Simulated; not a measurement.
# Mg4Tl2Li2, r2SCAN: a self-consistent calculation at fixed positions

Program: an electronic-structure code (development build), plane waves with its own PAW datasets. The cell is strained, with displaced atoms. It was generated, and needn't be a real material.

## Input

Lengths are in Å, energies in eV and positions fractional. Keys for the starting density, mixing and convergence are left out.

```yaml
crystal:
  lattice:
    - [-3.712779, 7.136802, 3.386409]
    - [3.404756, -0.134093, 3.346572]
    - [3.450462, 3.527142, -0.1798]
  atoms:
    - { symbol: Mg, position: [0.125309, 0.365187, 0.268944] }
    - { symbol: Mg, position: [0.628862, 0.889982, 0.236641] }
    - { symbol: Mg, position: [0.371502, 0.092132, 0.763253] }
    - { symbol: Mg, position: [0.861752, 0.60661, 0.774607] }
    - { symbol: Tl, position: [0.991694, 0.988516, 0.016282] }
    - { symbol: Tl, position: [0.496575, 0.504679, 0.004231] }
    - { symbol: Li, position: [0.220249, 0.77573, 0.481754] }
    - { symbol: Li, position: [0.737264, 0.277267, 0.471258] }
kpoints:
  mp_grid: { grid: [3, 4, 4], shift: [0.5, 0.5, 0.0] }
magnetization:
  spin_polarized: false
scf:
  occupations: { method: fermi_dirac }
  lower_state_search: "off"
hamiltonian:
  pseudopotentials: { kind: paw }
  xc: r2scan
basis:
  ecutwfc: 500
```

## Result

- Free energy: -31034.0123 eV per cell, -3879.2515 eV per atom (its zero depends on the PAW datasets)
- Energy extrapolated to zero smearing: -31033.9824 eV per cell
- Valence electrons: 72
- k-points at the start of the run: 24
- Spin: not polarised

Electrons near each atom are the smooth valence density's integral over a sphere (radii in Å: Mg 1.40, Tl 1.40, Li 1.40). The spheres may overlap, only waves up to 11 Å⁻¹ are summed, and the values aren't ionic charges.

| Atom | Electrons |
|---|---|
| Mg 1 | 8.82 |
| Mg 2 | 8.83 |
| Mg 3 | 8.81 |
| Mg 4 | 8.84 |
| Tl 5 | 11.44 |
| Tl 6 | 11.44 |
| Li 7 | 2.56 |
| Li 8 | 2.57 |

Long-wave Fourier components of the smooth valence density, as its integral over the cell times exp(-iG·r), in electrons:

| h k l | d, Å | Re | Im |
|---|---|---|---|
| 1 0 0 | 8.215 | 0.00 | 0.93 |
| 1 0 1 | 4.332 | -1.05 | 0.68 |
| 0 1 0 | 4.166 | 1.26 | 0.63 |
| 0 0 1 | 4.150 | 15.8 | -1.89 |
| 2 0 0 | 4.108 | 12.0 | 0.09 |
| 0 1 1 | 4.103 | -0.79 | 1.37 |
| 1 -1 0 | 4.072 | 12.3 | -0.91 |
| 1 1 1 | 3.871 | 15.6 | -0.52 |
| 2 0 1 | 3.577 | -10.1 | 2.70 |
| 1 -1 -1 | 3.499 | -9.99 | 1.44 |
| 1 1 0 | 3.439 | -9.78 | -1.96 |
| 1 0 -1 | 3.289 | -1.03 | 2.78 |
| 2 -1 0 | 3.285 | 1.41 | -0.02 |
| 2 1 1 | 3.105 | -0.46 | 0.31 |

This state isn't known to be the ground state.
